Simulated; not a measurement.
# Ti2F6, PBE with spin-orbit coupling: a self-consistent calculation at fixed positions

Program: an electronic-structure code (development build), plane waves with its own PAW datasets. The cell is a known structure type with other elements put in, at an estimated volume. It was generated, and needn't be a real material.

## Input

Lengths are in Å, energies in eV and positions fractional. Keys for the starting density, mixing and convergence are left out.

```yaml
crystal:
  lattice:
    - [5.12330838, 0.0, 0.0]
    - [-2.56165419, 4.43692178, 0.0]
    - [-2.56165419, 1.47897393, 4.6169226]
  atoms:
    - { symbol: Ti, position: [0.0, 0.0, 0.0], spin: 1, spin_axis: [-0.46718, 0.26973, 0.84201] }
    - { symbol: Ti, position: [0.5, 0.5, 0.5], spin: 1, spin_axis: [-0.46718, 0.26973, 0.84201] }
    - { symbol: F, position: [0.1244, 0.25, 0.25] }
    - { symbol: F, position: [0.75, 0.6244, 0.25] }
    - { symbol: F, position: [0.3756, 0.8756, 0.25] }
    - { symbol: F, position: [0.8756, 0.75, 0.75] }
    - { symbol: F, position: [0.25, 0.3756, 0.75] }
    - { symbol: F, position: [0.6244, 0.1244, 0.75] }
kpoints:
  mp_grid: { grid: [4, 4, 4], shift: [0.0, 0.0, 0.0] }
magnetization:
  noncollinear: true
  spin_orbit: true
scf:
  occupations: { method: fermi_dirac }
hamiltonian:
  pseudopotentials: { kind: paw_fr }
  xc: pbe
basis:
  ecutwfc: 420
```

## Result

- Free energy: -9859.6078 eV per cell, -1232.4510 eV per atom (its zero depends on the PAW datasets)
- Energy extrapolated to zero smearing: -9859.5126 eV per cell
- Valence electrons: 66
- k-points at the start of the run: 36
- Spin: spinor wavefunctions
- Total spin moment of the cell: about (-0.9, 0.5, 1.7) μB

Electrons near each atom are the smooth valence density's integral over a sphere (radii in Å: Ti 1.40, F 0.96). The spheres may overlap, only waves up to 11 Å⁻¹ are summed, and the values aren't ionic charges. The spin moments are the program's own, under a smooth weight round each atom that overlaps its neighbours', so an atom can show some of a neighbour's spin and they needn't add up to the total.

| Atom | Electrons | Spin moment (x, y, z), μB |
|---|---|---|
| Ti 1 | 11.46 | -0.39, 0.23, 0.70 |
| Ti 2 | 11.46 | -0.39, 0.22, 0.70 |
| F 3 | 6.74 | -0.04, 0.03, 0.08 |
| F 4 | 6.74 | -0.04, 0.03, 0.08 |
| F 5 | 6.74 | -0.04, 0.03, 0.08 |
| F 6 | 6.74 | -0.04, 0.03, 0.08 |
| F 7 | 6.74 | -0.04, 0.03, 0.08 |
| F 8 | 6.74 | -0.04, 0.03, 0.08 |

Long-wave Fourier components of the smooth valence density, as its integral over the cell times exp(-iG·r), in electrons:

| h k l | d, Å | Re | Im |
|---|---|---|---|
| 0 1 1 | 3.736 | 21.4 | 0.00 |
| 1 0 -1 | 3.736 | 21.4 | 0.00 |
| 1 -1 0 | 3.736 | 21.4 | 0.00 |
| 0 1 -1 | 2.730 | 9.10 | 0.00 |
| 1 0 1 | 2.730 | 9.10 | 0.00 |
| 1 -1 -2 | 2.730 | 9.10 | 0.00 |
| 1 1 0 | 2.562 | -1.37 | 0.00 |
| 1 -2 -1 | 2.562 | -1.37 | 0.00 |
| 2 -1 -1 | 2.562 | -1.37 | 0.00 |
| 0 0 2 | 2.308 | -16.0 | 0.00 |
| 1 1 1 | 2.240 | -21.6 | 0.00 |
| 1 -2 -2 | 2.240 | 21.6 | 0.00 |
| 1 1 -1 | 2.240 | 21.6 | 0.00 |
| 1 -2 0 | 2.240 | -21.6 | 0.00 |

This state isn't known to be the ground state.
